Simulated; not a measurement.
# MnN2Cl2, a composed functional: a self-consistent calculation at fixed positions

Program: an electronic-structure code (development build), plane waves with its own PAW datasets. The cell is a known structure type with other elements put in, at an estimated volume. It was generated, and needn't be a real material.

## Input

Lengths are in Å, energies in eV and positions fractional. Keys for the starting density, mixing and convergence are left out.

```yaml
crystal:
  lattice:
    - [3.917859, 3.970919, 0.0]
    - [3.917859, -3.970919, 0.0]
    - [0.0, 0.0, -3.793573]
  atoms:
    - { symbol: Mn, position: [0.0, 0.0, 0.0] }
    - { symbol: "N", position: [0.25, 0.75, 0.0] }
    - { symbol: "N", position: [0.75, 0.25, 0.0] }
    - { symbol: Cl, position: [0.226, 0.226, 0.5] }
    - { symbol: Cl, position: [0.774, 0.774, 0.5] }
kpoints:
  mp_grid: { grid: [2, 2, 4], shift: [0, 0, 0] }
magnetization:
  spin_polarized: false
scf:
  occupations: { method: fermi_dirac }
hamiltonian:
  pseudopotentials: { kind: paw }
  xc: { preset: r2scan0, exx: 0.204 }
basis:
  ecutwfc: 500
```

## Result

The hybrid ran on the mesh above. Its free energy and density were then corrected to a 3×3×5 mesh, by adding the change that an r2SCAN run showed between the two meshes.

- Free energy: -6827.1438 eV per cell, -1365.4288 eV per atom (its zero depends on the PAW datasets)
- Valence electrons: 39
- k-points at the start of the run: 9
- Spin: not polarised

Electrons near each atom are the smooth valence density's integral over a sphere (radii in Å: Mn 1.40, N 1.02, Cl 1.28). The spheres may overlap, only waves up to 11 Å⁻¹ are summed, and the values aren't ionic charges.

| Atom | Electrons |
|---|---|
| Mn 1 | 14.35 |
| N 2 | 4.16 |
| N 3 | 4.16 |
| Cl 4 | 6.08 |
| Cl 5 | 6.08 |

Long-wave Fourier components of the smooth valence density, as its integral over the cell times exp(-iG·r), in electrons:

| h k l | d, Å | Re | Im |
|---|---|---|---|
| 0 1 0 | 5.578 | 14.7 | 0.00 |
| 1 0 0 | 5.578 | 14.7 | 0.00 |
| 1 -1 0 | 3.971 | 13.5 | 0.00 |
| 1 1 0 | 3.918 | 10.5 | 0.00 |
| 0 0 1 | 3.794 | 9.86 | 0.00 |
| 0 1 1 | 3.137 | 9.33 | 0.00 |
| 0 1 -1 | 3.137 | 9.33 | 0.00 |
| 1 0 1 | 3.137 | 9.33 | 0.00 |
| 1 0 -1 | 3.137 | 9.33 | 0.00 |
| 0 2 0 | 2.789 | -1.84 | 0.00 |
| 2 0 0 | 2.789 | -1.84 | 0.00 |
| 1 -1 1 | 2.743 | -1.97 | 0.00 |
| 1 -1 -1 | 2.743 | -1.97 | 0.00 |
| 1 1 1 | 2.725 | 21.3 | 0.00 |

This state isn't known to be the ground state.
